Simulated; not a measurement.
# As4K4Sn4, a composed functional: a self-consistent calculation at fixed positions

Program: an electronic-structure code (development build), plane waves with its own PAW datasets. The cell is a crystal's, with a point defect. It was generated, and needn't be a real material.

## Input

Lengths are in Å, energies in eV and positions fractional. Keys for the starting density, mixing and convergence are left out.

```yaml
crystal:
  lattice:
    - [6.199488, 3.486188, 0.019237]
    - [-2.07391, 3.49903, 0.015866]
    - [4.141976, 0.053978, 12.724511]
  atoms:
    - { symbol: As, position: [0.155751, 0.484359, 0.985891] }
    - { symbol: K, position: [0.657979, 0.040535, 0.009894] }
    - { symbol: K, position: [0.090839, 0.264995, 0.506041] }
    - { symbol: K, position: [0.568308, 0.764916, 0.491365] }
    - { symbol: K, position: [0.341278, 0.36148, 0.681557] }
    - { symbol: As, position: [0.811353, 0.84334, 0.687004] }
    - { symbol: As, position: [0.245941, 0.037072, 0.192689] }
    - { symbol: As, position: [0.749192, 0.622276, 0.181605] }
    - { symbol: Sn, position: [0.361193, 0.607009, 0.25706] }
    - { symbol: Sn, position: [0.834433, 0.084347, 0.265421] }
    - { symbol: Sn, position: [0.112346, 0.912333, 0.775665] }
    - { symbol: Sn, position: [0.623033, 0.41609, 0.772927] }
kpoints:
  mp_grid: { grid: [3, 5, 2], shift: [0.5, 0.0, 0.0] }
magnetization:
  spin_polarized: false
scf:
  occupations: { method: methfessel_paxton, width: 0.0126 }
  lower_state_search: "off"
hamiltonian:
  pseudopotentials: { kind: paw }
  xc: { exchange: r2scan, correlation: pbe }
basis:
  ecutwfc: 500
```

## Result

- Free energy: -49773.5211 eV per cell, -4147.7934 eV per atom (its zero depends on the PAW datasets)
- Energy extrapolated to zero smearing: -49773.5212 eV per cell
- Valence electrons: 152
- k-points at the start of the run: 16
- Spin: not polarised

Electrons near each atom are the smooth valence density's integral over a sphere (radii in Å: As 1.40, K 1.40, Sn 1.40). The spheres may overlap, only waves up to 11 Å⁻¹ are summed, and the values aren't ionic charges.

| Atom | Electrons |
|---|---|
| As 1 | 13.55 |
| K 2 | 7.85 |
| K 3 | 7.84 |
| K 4 | 7.85 |
| K 5 | 8.19 |
| As 6 | 14.26 |
| As 7 | 14.28 |
| As 8 | 14.43 |
| Sn 9 | 12.42 |
| Sn 10 | 12.43 |
| Sn 11 | 12.22 |
| Sn 12 | 12.38 |

Long-wave Fourier components of the smooth valence density, as the integral over the cell of the density times exp(-iG·r), in electrons:

| h k l | d, Å | Re | Im |
|---|---|---|---|
| 0 0 1 | 12.722 | 10.3 | -5.27 |
| 1 0 1 | 6.858 | -0.18 | -1.48 |
| 1 0 0 | 6.838 | 3.13 | 2.14 |
| 0 0 2 | 6.361 | -44.7 | -22.0 |
| 1 0 2 | 5.464 | 9.54 | -9.76 |
| 1 0 -1 | 5.434 | 7.45 | -10.4 |
| 0 0 3 | 4.241 | -3.89 | 5.76 |
| 1 0 3 | 4.149 | 13.4 | 3.91 |
| 1 0 -2 | 4.127 | -3.21 | -10.2 |
| 0 1 0 | 4.020 | 0.51 | 9.31 |
| 0 1 -1 | 4.010 | -8.08 | 1.15 |
| 0 1 1 | 3.678 | -4.75 | -4.60 |
| 0 1 -2 | 3.655 | -17.6 | -6.42 |
| 1 -1 1 | 3.565 | 0.14 | 0.88 |

This state isn't known to be the ground state.
